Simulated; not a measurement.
# Sc2Al2O2C, r2SCAN: a self-consistent calculation at fixed positions

Program: an electronic-structure code (development build), plane waves with its own PAW datasets. The cell is a crystal's, with a point defect. It was generated, and needn't be a real material.

## Input

Lengths are in Å, energies in eV and positions fractional. Keys for the starting density, mixing and convergence are left out.

```yaml
crystal:
  lattice:
    - [1.629058, 2.715054, 0.007169]
    - [-1.668134, 2.737614, -0.064153]
    - [0.232655, -1.918868, 9.816247]
  atoms:
    - { symbol: Sc, position: [0.068769, 0.026066, 0.997125] }
    - { symbol: Sc, position: [0.472661, 0.493251, 0.493142] }
    - { symbol: Al, position: [0.795586, 0.721837, 0.207271] }
    - { symbol: Al, position: [0.297178, 0.250855, 0.782548] }
    - { symbol: O, position: [0.200814, 0.153165, 0.594926] }
    - { symbol: O, position: [0.856743, 0.824755, 0.408811] }
    - { symbol: C, position: [0.662935, 0.573212, 0.84271] }
kpoints:
  mp_grid: { grid: [6, 6, 2], shift: [0.0, 0.0, 0.0] }
magnetization:
  spin_polarized: false
scf:
  occupations: { method: fermi_dirac }
  lower_state_search: "off"
hamiltonian:
  pseudopotentials: { kind: paw }
  xc: r2scan
basis:
  ecutwfc: 500
```

## Result

- Free energy: -6757.7499 eV per cell, -965.3928 eV per atom (its zero depends on the PAW datasets)
- Energy extrapolated to zero smearing: -6757.7018 eV per cell
- Valence electrons: 44
- k-points at the start of the run: 40
- Spin: not polarised

Electrons near each atom are the smooth valence density's integral over a sphere (radii in Å: Sc 1.40, Al 1.40, O 0.95, C 1.06). The spheres may overlap, only waves up to 11 Å⁻¹ are summed, and the values aren't ionic charges.

| Atom | Electrons |
|---|---|
| Sc 1 | 9.83 |
| Sc 2 | 10.38 |
| Al 3 | 2.22 |
| Al 4 | 3.45 |
| O 5 | 5.87 |
| O 6 | 5.88 |
| C 7 | 4.07 |

Long-wave Fourier components of the smooth valence density, as its integral over the cell times exp(-iG·r), in electrons:

| h k l | d, Å | Re | Im |
|---|---|---|---|
| 0 0 1 | 9.789 | -6.33 | 3.13 |
| 0 0 2 | 4.894 | 17.2 | 3.79 |
| 0 0 3 | 3.263 | -2.13 | -0.20 |
| 0 1 -1 | 2.810 | 2.97 | 0.67 |
| 0 1 0 | 2.810 | 2.24 | 0.05 |
| 1 0 0 | 2.798 | 2.40 | -2.28 |
| 1 0 -1 | 2.740 | 4.07 | 1.79 |
| 1 1 -1 | 2.719 | -3.13 | -5.70 |
| 1 1 0 | 2.670 | 5.72 | -3.69 |
| 1 0 1 | 2.643 | 9.68 | -1.26 |
| 0 1 -2 | 2.604 | 9.50 | 1.41 |
| 0 1 1 | 2.604 | 9.89 | -1.36 |
| 1 1 -2 | 2.572 | 13.0 | -2.42 |
| 1 0 -2 | 2.504 | 9.13 | -3.70 |

This state isn't known to be the ground state.
